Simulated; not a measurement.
# RhCuCl2, PBE: a self-consistent calculation at fixed positions

Program: an electronic-structure code (development build), plane waves with its own PAW datasets. The cell is a known structure type with other elements put in, at an estimated volume. It was generated, and needn't be a real material.

## Input

Lengths are in Å, energies in eV and positions fractional. Keys for the starting density, mixing and convergence are left out.

```yaml
crystal:
  lattice:
    - [3.80878, 0.0, 0.0]
    - [-1.90439, 3.298503, 0.0]
    - [0.0, -2.198998, 7.087019]
  atoms:
    - { symbol: Rh, position: [0.5, 0.0, 0.5] }
    - { symbol: Cu, position: [0.0, 0.0, 0.0] }
    - { symbol: Cl, position: [0.111, 0.222, 0.333] }
    - { symbol: Cl, position: [0.889, 0.778, 0.667] }
kpoints:
  mp_grid: { grid: [6, 6, 3], shift: [0.0, 0.5, 0.5] }
magnetization:
  spin_polarized: false
scf:
  occupations: { method: fermi_dirac }
  lower_state_search: "off"
hamiltonian:
  pseudopotentials: { kind: paw }
  xc: pbe
basis:
  ecutwfc: 420
```

## Result

- Free energy: -15186.2119 eV per cell, -3796.5530 eV per atom (its zero depends on the PAW datasets)
- Energy extrapolated to zero smearing: -15186.1335 eV per cell
- Valence electrons: 50
- k-points at the start of the run: 33
- Spin: not polarised

Electrons near each atom are the smooth valence density's integral over a sphere (radii in Å: Rh 1.40, Cu 1.40, Cl 1.28). The spheres may overlap, only waves up to 11 Å⁻¹ are summed, and the values aren't ionic charges.

| Atom | Electrons |
|---|---|
| Rh 1 | 16.11 |
| Cu 2 | 18.14 |
| Cl 3 | 6.27 |
| Cl 4 | 6.27 |

Long-wave Fourier components of the smooth valence density, as its integral over the cell times exp(-iG·r), in electrons:

| h k l | d, Å | Re | Im |
|---|---|---|---|
| 0 0 1 | 7.087 | -3.68 | 0.00 |
| 0 0 2 | 3.543 | 23.3 | 0.00 |
| 0 1 -1 | 3.260 | 9.48 | 0.00 |
| 1 0 0 | 3.260 | 9.48 | 0.00 |
| 1 -1 0 | 3.260 | 9.48 | 0.00 |
| 0 1 0 | 3.150 | 27.3 | 0.00 |
| 1 0 -1 | 3.150 | 27.3 | 0.00 |
| 1 -1 1 | 3.150 | 27.3 | 0.00 |
| 0 1 -2 | 2.803 | 18.4 | 0.00 |
| 1 0 1 | 2.803 | 18.4 | 0.00 |
| 1 -1 -1 | 2.803 | 18.4 | 0.00 |
| 1 0 -2 | 2.606 | -0.95 | 0.00 |
| 1 -1 2 | 2.606 | -0.95 | 0.00 |
| 0 1 1 | 2.606 | -0.95 | 0.00 |

This state isn't known to be the ground state.
